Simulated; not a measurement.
# In4As4Ca2, a composed functional: a self-consistent calculation at fixed positions

Program: an electronic-structure code (development build), plane waves with its own PAW datasets. The cell is strained, with displaced atoms. It was generated, and needn't be a real material.

## Input

Lengths are in Å, energies in eV and positions fractional. Keys for the starting density, mixing and convergence are left out.

```yaml
crystal:
  lattice:
    - [4.297441, 0.000422, -0.000534]
    - [-2.148355, 3.72189, 0.001423]
    - [-0.00228, 0.005703, 18.357804]
  atoms:
    - { symbol: In, position: [0.354952, 0.669219, 0.182232] }
    - { symbol: In, position: [0.729838, 0.45369, 0.6656] }
    - { symbol: In, position: [0.334442, 0.689484, 0.324889] }
    - { symbol: In, position: [0.708607, 0.354147, 0.836415] }
    - { symbol: As, position: [0.299117, 0.631135, 0.610625] }
    - { symbol: As, position: [0.691122, 0.301558, 0.098048] }
    - { symbol: As, position: [0.302484, 0.608094, 0.885579] }
    - { symbol: As, position: [0.611745, 0.250575, 0.406395] }
    - { symbol: Ca, position: [0.035287, 0.006668, 0.99989] }
    - { symbol: Ca, position: [0.009064, 0.028845, 0.511666] }
kpoints:
  mp_grid: { grid: [3, 3, 1], shift: [0, 0, 0] }
magnetization:
  spin_polarized: false
scf:
  occupations: { method: cold, width: 0.298 }
hamiltonian:
  pseudopotentials: { kind: paw }
  xc: { preset: r2scan0, exx: 0.184 }
basis:
  ecutwfc: 500
```

## Result

The hybrid ran on the mesh above. Its free energy and density were then corrected to a 5×5×1 mesh, by adding the change that an r2SCAN run showed between the two meshes.

- Free energy: -45550.7146 eV per cell, -4555.0715 eV per atom (its zero depends on the PAW datasets)
- Valence electrons: 132
- k-points at the start of the run: 5
- Spin: not polarised

Electrons near each atom are the smooth valence density's integral over a sphere (radii in Å: In 1.40, As 1.40, Ca 1.40). The spheres may overlap, only waves up to 11 Å⁻¹ are summed, and the values aren't ionic charges.

| Atom | Electrons |
|---|---|
| In 1 | 11.34 |
| In 2 | 11.50 |
| In 3 | 11.39 |
| In 4 | 11.48 |
| As 5 | 14.31 |
| As 6 | 14.03 |
| As 7 | 14.24 |
| As 8 | 14.06 |
| Ca 9 | 8.31 |
| Ca 10 | 8.35 |

Long-wave Fourier components of the smooth valence density, as its integral over the cell times exp(-iG·r), in electrons:

| h k l | d, Å | Re | Im |
|---|---|---|---|
| 0 0 1 | 18.358 | -0.82 | 2.14 |
| 0 0 2 | 9.179 | 6.25 | -0.66 |
| 0 0 3 | 6.119 | -1.40 | 4.21 |
| 0 0 4 | 4.590 | -43.0 | -1.56 |
| 1 0 0 | 3.722 | -20.8 | -2.97 |
| 0 1 0 | 3.722 | -29.2 | -1.93 |
| 1 -1 0 | 3.721 | -28.9 | 3.83 |
| 0 0 5 | 3.672 | 1.46 | -14.1 |
| 0 1 1 | 3.648 | -2.53 | -15.5 |
| 1 0 1 | 3.648 | -0.66 | 11.2 |
| 1 0 -1 | 3.648 | 6.26 | -6.63 |
| 1 -1 -1 | 3.648 | -5.16 | -4.73 |
| 0 1 -1 | 3.647 | -2.23 | 11.0 |
| 1 -1 1 | 3.647 | 3.69 | 6.23 |

This state isn't known to be the ground state.
